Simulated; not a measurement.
# Ru4Sb2, PBE: a self-consistent calculation at fixed positions

Program: an electronic-structure code (development build), plane waves with its own PAW datasets. The cell is a known structure type with other elements put in, then strained and with its atoms displaced. It was generated, and needn't be a real material.

## Input

Lengths are in Å, energies in eV and positions fractional. Keys for the starting density, mixing and convergence are left out.

```yaml
crystal:
  lattice:
    - [0.033734, 3.758415, 3.68284]
    - [3.664824, 0.041655, 3.674918]
    - [3.671547, 3.757216, 0.034933]
  atoms:
    - { symbol: Ru, position: [0.63034, 0.607188, 0.632635] }
    - { symbol: Ru, position: [0.119322, 0.637522, 0.621535] }
    - { symbol: Ru, position: [0.618241, 0.626406, 0.123921] }
    - { symbol: Ru, position: [0.618151, 0.131395, 0.622672] }
    - { symbol: Sb, position: [0.014271, 0.988182, 0.998786] }
    - { symbol: Sb, position: [0.213853, 0.271429, 0.257691] }
kpoints:
  mp_grid: { grid: [4, 4, 4], shift: [0.0, 0.0, 0.5] }
magnetization:
  spin_polarized: false
scf:
  occupations: { method: fermi_dirac }
  lower_state_search: "off"
hamiltonian:
  pseudopotentials: { kind: paw }
  xc: pbe
basis:
  ecutwfc: 420
```

## Result

- Free energy: -36480.5257 eV per cell, -6080.0876 eV per atom (its zero depends on the PAW datasets)
- Energy extrapolated to zero smearing: -36480.3856 eV per cell
- Valence electrons: 94
- k-points at the start of the run: 32
- Spin: not polarised

Electrons near each atom are the smooth valence density's integral over a sphere (radii in Å: Ru 1.40, Sb 1.40). The spheres may overlap, only waves up to 11 Å⁻¹ are summed, and the values aren't ionic charges.

| Atom | Electrons |
|---|---|
| Ru 1 | 15.35 |
| Ru 2 | 15.36 |
| Ru 3 | 15.35 |
| Ru 4 | 15.36 |
| Sb 5 | 13.07 |
| Sb 6 | 13.09 |

Long-wave Fourier components of the smooth valence density, as its integral over the cell times exp(-iG·r), in electrons:

| h k l | d, Å | Re | Im |
|---|---|---|---|
| 1 1 1 | 4.295 | -6.69 | -6.40 |
| 1 0 0 | 4.242 | -3.91 | 5.38 |
| 0 0 1 | 4.241 | -6.60 | 6.47 |
| 0 1 0 | 4.231 | -8.22 | 6.50 |
| 1 0 1 | 3.737 | -1.37 | -2.64 |
| 1 1 0 | 3.661 | 1.76 | -1.07 |
| 0 1 1 | 3.651 | 0.53 | 2.70 |
| 2 1 1 | 2.630 | 15.3 | 2.46 |
| 1 1 2 | 2.626 | 15.6 | -0.02 |
| 0 1 -1 | 2.600 | 15.3 | 0.94 |
| 1 -1 0 | 2.597 | 14.8 | -0.98 |
| 1 2 1 | 2.595 | 15.4 | -1.75 |
| 1 0 -1 | 2.576 | 15.0 | 1.28 |
| 2 1 2 | 2.260 | 18.0 | -17.0 |

This state isn't known to be the ground state.
